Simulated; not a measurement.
# Cd8Zn4Sn4, a composed functional: a self-consistent calculation at fixed positions

Program: an electronic-structure code (development build), plane waves with its own PAW datasets. The cell is a known structure type with other elements put in, at an estimated volume. It was generated, and needn't be a real material.

## Input

Lengths are in Å, energies in eV and positions fractional. Keys for the starting density, mixing and convergence are left out.

```yaml
crystal:
  lattice:
    - [6.695236, 0.0, 0.0]
    - [0.0, 7.90686, 0.0]
    - [0.0, 0.0, 6.376064]
  atoms:
    - { symbol: Cd, position: [0.07, 0.115, 0.365] }
    - { symbol: Cd, position: [0.93, 0.885, 0.865] }
    - { symbol: Cd, position: [0.43, 0.615, 0.865] }
    - { symbol: Cd, position: [0.57, 0.385, 0.365] }
    - { symbol: Zn, position: [0.083, 0.62, 0.0] }
    - { symbol: Zn, position: [0.917, 0.38, 0.5] }
    - { symbol: Zn, position: [0.417, 0.12, 0.5] }
    - { symbol: Zn, position: [0.583, 0.88, 0.0] }
    - { symbol: Sn, position: [0.083, 0.125, 0.0] }
    - { symbol: Sn, position: [0.917, 0.875, 0.5] }
    - { symbol: Sn, position: [0.417, 0.625, 0.5] }
    - { symbol: Sn, position: [0.583, 0.375, 0.0] }
    - { symbol: Cd, position: [0.095, 0.64, 0.385] }
    - { symbol: Cd, position: [0.905, 0.36, 0.885] }
    - { symbol: Cd, position: [0.405, 0.14, 0.885] }
    - { symbol: Cd, position: [0.595, 0.86, 0.385] }
kpoints:
  mp_grid: { grid: [3, 3, 3], shift: [0.5, 0.5, 0.0] }
magnetization:
  spin_polarized: false
scf:
  occupations: { method: cold, width: 0.047 }
  lower_state_search: "off"
hamiltonian:
  pseudopotentials: { kind: paw }
  xc:
    exchange: { pbe: { weight: 1.0, kappa: 0.824, mu: 0.2017 } }
    correlation: { pbe: { weight: 1.0, beta: 0.0433 } }
basis:
  ecutwfc: 420
```

## Result

- Free energy: -103335.9809 eV per cell, -6458.4988 eV per atom (its zero depends on the PAW datasets)
- Energy extrapolated to zero smearing: -103335.9794 eV per cell
- Valence electrons: 264
- k-points at the start of the run: 8
- Spin: not polarised

Electrons near each atom are the smooth valence density's integral over a sphere (radii in Å: Cd 1.40, Zn 1.40, Sn 1.40). The spheres may overlap, only waves up to 11 Å⁻¹ are summed, and the values aren't ionic charges.

| Atom | Electrons |
|---|---|
| Cd 1 | 19.34 |
| Cd 2 | 19.34 |
| Cd 3 | 19.34 |
| Cd 4 | 19.34 |
| Zn 5 | 11.41 |
| Zn 6 | 11.41 |
| Zn 7 | 11.41 |
| Zn 8 | 11.41 |
| Sn 9 | 13.12 |
| Sn 10 | 13.12 |
| Sn 11 | 13.12 |
| Sn 12 | 13.12 |
| Cd 13 | 19.39 |
| Cd 14 | 19.39 |
| Cd 15 | 19.39 |
| Cd 16 | 19.39 |

Long-wave Fourier components of the smooth valence density, as its integral over the cell times exp(-iG·r), in electrons:

| h k l | d, Å | Re | Im |
|---|---|---|---|
| 1 1 0 | 5.109 | 11.9 | 0.00 |
| 1 -1 0 | 5.109 | 11.9 | 0.00 |
| 0 1 1 | 4.963 | 0.91 | -13.0 |
| 0 1 -1 | 4.963 | -0.91 | -13.0 |
| 1 1 1 | 3.987 | -0.14 | -3.83 |
| 1 1 -1 | 3.987 | 0.14 | -3.83 |
| 1 -1 1 | 3.987 | -0.14 | -3.83 |
| 1 -1 -1 | 3.987 | 0.14 | -3.83 |
| 0 2 0 | 3.953 | -1.49 | 0.00 |
| 1 2 0 | 3.404 | -92.4 | 0.00 |
| 1 -2 0 | 3.404 | 92.4 | 0.00 |
| 2 0 0 | 3.348 | 93.6 | 0.00 |
| 0 0 2 | 3.188 | 69.1 | 111 |
| 2 1 0 | 3.083 | 11.0 | 0.00 |

This state isn't known to be the ground state.
